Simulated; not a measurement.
# F6FeSn, BLYP +U: a self-consistent calculation at fixed positions

Program: an electronic-structure code (development build), plane waves with its own PAW datasets. The cell matches entry 1537432 of the Crystallography Open Database, at 1.011 times its volume per atom.

## Input

Lengths are in Å, energies in eV and positions fractional. Keys for the starting density, mixing and convergence are left out.

```yaml
crystal:
  lattice:
    - [5.289424, 0.0, 0.0]
    - [-2.644712, 4.580782, 0.0]
    - [-2.644712, 1.526927, 4.704948]
  atoms:
    - { symbol: F, position: [0.421, 0.981, 0.249] }
    - { symbol: F, position: [0.019, 0.191, 0.249] }
    - { symbol: F, position: [0.809, 0.579, 0.249] }
    - { symbol: F, position: [0.579, 0.019, 0.751] }
    - { symbol: F, position: [0.981, 0.809, 0.751] }
    - { symbol: F, position: [0.191, 0.421, 0.751] }
    - { symbol: Fe, position: [0.5, 0.5, 0.5], spin: 0.48 }
    - { symbol: Sn, position: [0.0, 0.0, 0.0] }
kpoints:
  mp_grid: { grid: [4, 4, 4], shift: [0.0, 0.0, 0.0] }
magnetization:
  spin_polarized: true
scf:
  occupations: { method: fermi_dirac }
hamiltonian:
  pseudopotentials: { kind: paw }
  xc: blyp
  hubbard:
    projectors: all-electron-ortho-atomic
    sites: [{ species: Fe, l: d, u: 4.6, j: 0.87 }]
    double_counting: amf
basis:
  ecutwfc: 420
```

## Result

- Free energy: -15397.4272 eV per cell, -1924.6784 eV per atom (its zero depends on the PAW datasets)
- Energy extrapolated to zero smearing: -15397.4272 eV per cell
- Valence electrons: 72
- k-points at the start of the run: 36 (the crystal's symmetry wasn't imposed)
- Spin: collinear, with every site's spin moment under 0.01 μB

Electrons near each atom are the smooth valence density's integral over a sphere (radii in Å: F 0.96, Fe 1.40, Sn 1.40). The spheres may overlap, only waves up to 11 Å⁻¹ are summed, and the values aren't ionic charges.

| Atom | Electrons |
|---|---|
| F 1 | 6.69 |
| F 2 | 6.69 |
| F 3 | 6.69 |
| F 4 | 6.69 |
| F 5 | 6.69 |
| F 6 | 6.69 |
| Fe 7 | 14.39 |
| Sn 8 | 12.62 |

Eigenvalues of the Hubbard occupation matrices (spin up; spin down):

- Fe 7 3d: 0.03 0.04 1.00 1.00 1.00; 0.03 0.04 1.00 1.00 1.00

Long-wave Fourier components of the smooth valence density, as its integral over the cell times exp(-iG·r), in electrons:

| h k l | d, Å | Re | Im |
|---|---|---|---|
| 0 0 1 | 4.705 | -2.56 | 0.00 |
| 0 1 0 | 4.357 | 3.16 | 0.00 |
| 1 0 0 | 4.357 | 3.16 | 0.00 |
| 1 -1 -1 | 4.357 | 3.14 | 0.00 |
| 0 1 1 | 3.842 | 17.7 | 0.00 |
| 1 0 -1 | 3.842 | 17.7 | 0.00 |
| 1 -1 0 | 3.842 | 17.7 | 0.00 |
| 0 1 -1 | 2.796 | 21.9 | 0.00 |
| 1 0 1 | 2.796 | 21.9 | 0.00 |
| 1 -1 -2 | 2.796 | 21.9 | 0.00 |
| 1 1 0 | 2.645 | 4.10 | 0.00 |
| 1 -2 -1 | 2.645 | 4.14 | 0.00 |
| 2 -1 -1 | 2.645 | 4.14 | 0.00 |
| 0 1 2 | 2.403 | -7.89 | 0.00 |

This state isn't known to be the ground state.
